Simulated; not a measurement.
# Mg2Te2, a composed functional: a self-consistent calculation at fixed positions

Program: an electronic-structure code (development build), plane waves with its own PAW datasets. The cell matches entry 9008870 of the Crystallography Open Database, at 0.961 times its volume per atom.

## Input

Lengths are in Å, energies in eV and positions fractional. Keys for the starting density, mixing and convergence are left out.

```yaml
crystal:
  lattice:
    - [4.46113519, 0.0, 0.0]
    - [-2.23056759, 3.86345164, 0.0]
    - [0.0, 0.0, 7.23454003]
  atoms:
    - { symbol: Mg, position: [0.33333, 0.66667, 0.0] }
    - { symbol: Mg, position: [0.66666, 0.33333, 0.5] }
    - { symbol: Te, position: [0.33333, 0.66667, 0.385] }
    - { symbol: Te, position: [0.66666, 0.33333, 0.885] }
kpoints:
  mp_grid: { grid: [5, 5, 3], shift: [0.0, 0.0, 0.0] }
magnetization:
  spin_polarized: false
scf:
  occupations: { method: fermi_dirac }
  lower_state_search: "off"
hamiltonian:
  pseudopotentials: { kind: paw }
  xc: { exchange: { rpbe: 0.35, slater: 0.65 }, correlation: vwn5 }
basis:
  ecutwfc: 420
```

## Result

- Free energy: -17643.4004 eV per cell, -4410.8501 eV per atom (its zero depends on the PAW datasets)
- Energy extrapolated to zero smearing: -17643.4004 eV per cell
- Valence electrons: 52
- k-points at the start of the run: 10
- Spin: not polarised

Electrons near each atom are the smooth valence density's integral over a sphere (radii in Å: Mg 1.40, Te 1.40). The spheres may overlap, only waves up to 11 Å⁻¹ are summed, and the values aren't ionic charges.

| Atom | Electrons |
|---|---|
| Mg 1 | 9.01 |
| Mg 2 | 9.01 |
| Te 3 | 14.34 |
| Te 4 | 14.34 |

Long-wave Fourier components of the smooth valence density, as its integral over the cell times exp(-iG·r), in electrons:

| h k l | d, Å | Re | Im |
|---|---|---|---|
| 0 1 0 | 3.864 | -19.3 | 0.00 |
| 1 0 0 | 3.864 | -19.3 | 0.00 |
| 1 -1 0 | 3.864 | -19.3 | 0.00 |
| 0 0 2 | 3.617 | 18.0 | 21.8 |
| 0 1 1 | 3.408 | 12.0 | -0.75 |
| 0 1 -1 | 3.408 | -12.0 | -0.75 |
| 1 0 1 | 3.408 | -12.0 | 0.75 |
| 1 0 -1 | 3.408 | 12.0 | 0.75 |
| 1 -1 1 | 3.408 | 12.0 | -0.75 |
| 1 -1 -1 | 3.408 | -12.0 | -0.75 |
| 0 1 2 | 2.640 | -7.76 | -8.26 |
| 0 1 -2 | 2.640 | -7.76 | 8.26 |
| 1 0 2 | 2.640 | -7.76 | -8.26 |
| 1 0 -2 | 2.640 | -7.76 | 8.26 |

This state isn't known to be the ground state.
